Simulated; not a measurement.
# NaBeH3, PBE: a self-consistent calculation at fixed positions

Program: an electronic-structure code (development build), plane waves with its own PAW datasets. The cell is strained, with displaced atoms. It was generated, and needn't be a real material.

## Input

Lengths are in Å, energies in eV and positions fractional. Keys for the starting density, mixing and convergence are left out.

```yaml
crystal:
  lattice:
    - [3.192723, -0.018206, 0.008187]
    - [-0.018206, 3.124129, 0.077843]
    - [0.008187, 0.077843, 3.2141]
  atoms:
    - { symbol: Na, position: [0.512209, 0.500509, 0.475747] }
    - { symbol: Be, position: [0.989229, 0.019495, 0.003965] }
    - { symbol: H, position: [0.013045, 0.004435, 0.520224] }
    - { symbol: H, position: [0.505309, 0.009977, 0.006517] }
    - { symbol: H, position: [0.998471, 0.511883, 0.007587] }
kpoints:
  mp_grid: { grid: [6, 6, 6], shift: [0.0, 0.0, 0.0] }
magnetization:
  spin_polarized: false
scf:
  occupations: { method: fermi_dirac, width: 0.0117 }
  lower_state_search: "off"
hamiltonian:
  pseudopotentials: { kind: paw }
  xc: pbe
basis:
  ecutwfc: 420
```

## Result

- Free energy: -1626.7918 eV per cell, -325.3584 eV per atom (its zero depends on the PAW datasets)
- Energy extrapolated to zero smearing: -1626.7918 eV per cell
- Valence electrons: 14
- k-points at the start of the run: 112
- Spin: not polarised

Electrons near each atom are the smooth valence density's integral over a sphere (radii in Å: Na 1.40, Be 1.31, H 0.66). The spheres may overlap, only waves up to 11 Å⁻¹ are summed, and the values aren't ionic charges.

| Atom | Electrons |
|---|---|
| Na 1 | 8.60 |
| Be 2 | 2.46 |
| H 3 | 0.74 |
| H 4 | 0.74 |
| H 5 | 0.75 |

Long-wave Fourier components of the smooth valence density, as its integral over the cell times exp(-iG·r), in electrons:

| h k l | d, Å | Re | Im |
|---|---|---|---|
| 0 0 1 | 3.211 | -5.31 | -1.03 |
| 1 0 0 | 3.192 | -5.38 | 0.56 |
| 0 1 0 | 3.121 | -5.39 | -0.08 |
| 0 1 1 | 2.295 | 5.35 | 0.95 |
| 1 0 1 | 2.270 | 5.37 | 0.62 |
| 1 0 -1 | 2.258 | 5.20 | -1.29 |
| 1 -1 0 | 2.245 | 5.30 | -0.46 |
| 1 1 0 | 2.219 | 5.26 | -0.42 |
| 0 1 -1 | 2.185 | 5.15 | -0.96 |
| 1 -1 -1 | 1.868 | -6.27 | 1.01 |
| 1 1 1 | 1.859 | -6.34 | -0.13 |
| 1 -1 1 | 1.813 | -6.19 | -0.29 |
| 1 1 -1 | 1.793 | -6.01 | 1.14 |
| 0 0 2 | 1.606 | 5.11 | 1.15 |

This state isn't known to be the ground state.
